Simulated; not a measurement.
# Hg2P2S2, PBE: a self-consistent calculation at fixed positions

Program: an electronic-structure code (development build), plane waves with its own PAW datasets. The cell is a known structure type with other elements put in, at an estimated volume, with no exact symmetry. It was generated, and needn't be a real material.

## Input

Lengths are in Å, energies in eV and positions fractional. Keys for the starting density, mixing and convergence are left out.

```yaml
crystal:
  lattice:
    - [0.02477862, 0.01497594, 5.0689552]
    - [3.78017068, -0.0338512, 0.01802933]
    - [1.81920921, 6.23578216, -2.50663601]
  atoms:
    - { symbol: Hg, position: [0.606452, 0.921654, 0.240717] }
    - { symbol: Hg, position: [0.340028, 0.035963, 0.721031] }
    - { symbol: P, position: [0.352155, 0.383435, 0.985778] }
    - { symbol: P, position: [0.766061, 0.43754, 0.024784] }
    - { symbol: S, position: [0.22799, 0.765448, 0.454249] }
    - { symbol: S, position: [0.755813, 0.215796, 0.583105] }
kpoints:
  mp_grid: { grid: [4, 5, 3], shift: [0.0, 0.5, 0.0] }
magnetization:
  spin_polarized: false
scf:
  occupations: { method: cold, width: 0.1534 }
  lower_state_search: "off"
hamiltonian:
  pseudopotentials: { kind: paw }
  xc: pbe
basis:
  ecutwfc: 420
```

## Result

- Free energy: -30937.0322 eV per cell, -5156.1720 eV per atom (its zero depends on the PAW datasets)
- Energy extrapolated to zero smearing: -30937.0306 eV per cell
- Valence electrons: 62
- k-points at the start of the run: 31
- Spin: not polarised

Electrons near each atom are the smooth valence density's integral over a sphere (radii in Å: Hg 1.40, P 1.39, S 1.32). The spheres may overlap, only waves up to 11 Å⁻¹ are summed, and the values aren't ionic charges.

| Atom | Electrons |
|---|---|
| Hg 1 | 18.83 |
| Hg 2 | 18.84 |
| P 3 | 5.20 |
| P 4 | 4.57 |
| S 5 | 5.31 |
| S 6 | 5.11 |

Long-wave Fourier components of the smooth valence density, as its integral over the cell times exp(-iG·r), in electrons:

| h k l | d, Å | Re | Im |
|---|---|---|---|
| 0 0 1 | 6.259 | -3.50 | 0.58 |
| 1 0 0 | 4.708 | -22.2 | -2.96 |
| 1 0 -1 | 4.688 | -22.3 | 0.15 |
| 0 1 0 | 3.637 | 23.4 | 0.99 |
| 0 1 1 | 3.600 | 5.72 | -0.38 |
| 1 0 1 | 3.231 | 16.3 | 6.25 |
| 1 0 -2 | 3.212 | 14.1 | -1.96 |
| 0 0 2 | 3.130 | -17.4 | -7.23 |
| 1 1 0 | 3.044 | -15.7 | -5.92 |
| 1 -1 -1 | 3.016 | -16.2 | 0.96 |
| 0 1 -1 | 2.827 | -14.5 | -2.25 |
| 0 1 2 | 2.776 | -26.0 | -9.00 |
| 1 1 -1 | 2.750 | -12.3 | -2.36 |
| 1 -1 0 | 2.737 | -11.9 | -1.31 |

This state isn't known to be the ground state.
